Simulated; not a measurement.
# Fe2Ni4Zn8, r2SCAN: a self-consistent calculation at fixed positions

Program: an electronic-structure code (development build), plane waves with its own PAW datasets. The cell is a known structure type with other elements put in, then strained and with its atoms displaced. It was generated, and needn't be a real material.

## Input

Lengths are in Å, energies in eV and positions fractional. Keys for the starting density, mixing and convergence are left out.

```yaml
crystal:
  lattice:
    - [-0.008766, 4.522487, 4.420947]
    - [4.562004, -0.025467, 4.437648]
    - [4.569119, 4.546303, -0.032582]
  atoms:
    - { symbol: Fe, position: [0.125099, 0.128709, 0.123318] }
    - { symbol: Fe, position: [0.863841, 0.886565, 0.870844] }
    - { symbol: Ni, position: [0.5007, 0.511239, 0.496003] }
    - { symbol: Ni, position: [0.027898, 0.467951, 0.531184] }
    - { symbol: Ni, position: [0.49467, 0.487095, 0.013878] }
    - { symbol: Ni, position: [0.537796, 0.004454, 0.50541] }
    - { symbol: Zn, position: [0.261225, 0.267241, 0.237204] }
    - { symbol: Zn, position: [0.27724, 0.732171, 0.771163] }
    - { symbol: Zn, position: [0.280657, 0.262238, 0.718163] }
    - { symbol: Zn, position: [0.719123, 0.309459, 0.745833] }
    - { symbol: Zn, position: [0.750121, 0.262472, 0.206911] }
    - { symbol: Zn, position: [0.746677, 0.728233, 0.734221] }
    - { symbol: Zn, position: [0.259335, 0.747225, 0.262081] }
    - { symbol: Zn, position: [0.758973, 0.718167, 0.260971] }
kpoints:
  mp_grid: { grid: [4, 4, 4], shift: [0.5, 0.0, 0.5] }
magnetization:
  spin_polarized: false
scf:
  occupations: { method: fermi_dirac }
  lower_state_search: "off"
hamiltonian:
  pseudopotentials: { kind: paw }
  xc: r2scan
basis:
  ecutwfc: 500
```

## Result

- Free energy: -58939.0780 eV per cell, -4209.9341 eV per atom (its zero depends on the PAW datasets)
- Energy extrapolated to zero smearing: -58938.9056 eV per cell
- Valence electrons: 200
- k-points at the start of the run: 32
- Spin: not polarised

Electrons near each atom are the smooth valence density's integral over a sphere (radii in Å: Fe 1.40, Ni 1.38, Zn 1.40). The spheres may overlap, only waves up to 11 Å⁻¹ are summed, and the values aren't ionic charges.

| Atom | Electrons |
|---|---|
| Fe 1 | 16.75 |
| Fe 2 | 16.18 |
| Ni 3 | 18.47 |
| Ni 4 | 18.42 |
| Ni 5 | 18.86 |
| Ni 6 | 18.26 |
| Zn 7 | 12.18 |
| Zn 8 | 11.88 |
| Zn 9 | 12.39 |
| Zn 10 | 12.23 |
| Zn 11 | 12.38 |
| Zn 12 | 12.24 |
| Zn 13 | 12.07 |
| Zn 14 | 11.96 |

Long-wave Fourier components of the smooth valence density, as its integral over the cell times exp(-iG·r), in electrons:

| h k l | d, Å | Re | Im |
|---|---|---|---|
| 0 0 1 | 5.244 | -12.2 | 2.36 |
| 0 1 0 | 5.233 | -23.0 | -4.41 |
| 1 0 0 | 5.207 | -19.7 | 1.34 |
| 1 1 1 | 5.193 | 17.7 | -6.18 |
| 0 1 1 | 4.570 | 0.16 | -4.86 |
| 1 0 1 | 4.547 | -1.16 | -1.08 |
| 1 1 0 | 4.445 | 0.67 | 2.18 |
| 1 -1 0 | 3.224 | 26.4 | 4.17 |
| 1 1 2 | 3.223 | -21.2 | 13.8 |
| 0 1 -1 | 3.196 | 23.2 | 0.63 |
| 1 0 -1 | 3.192 | 24.3 | 0.67 |
| 1 2 1 | 3.181 | -26.1 | -12.3 |
| 2 1 1 | 3.161 | -23.2 | 2.62 |
| 0 1 2 | 2.753 | -44.5 | 1.80 |

This state isn't known to be the ground state.
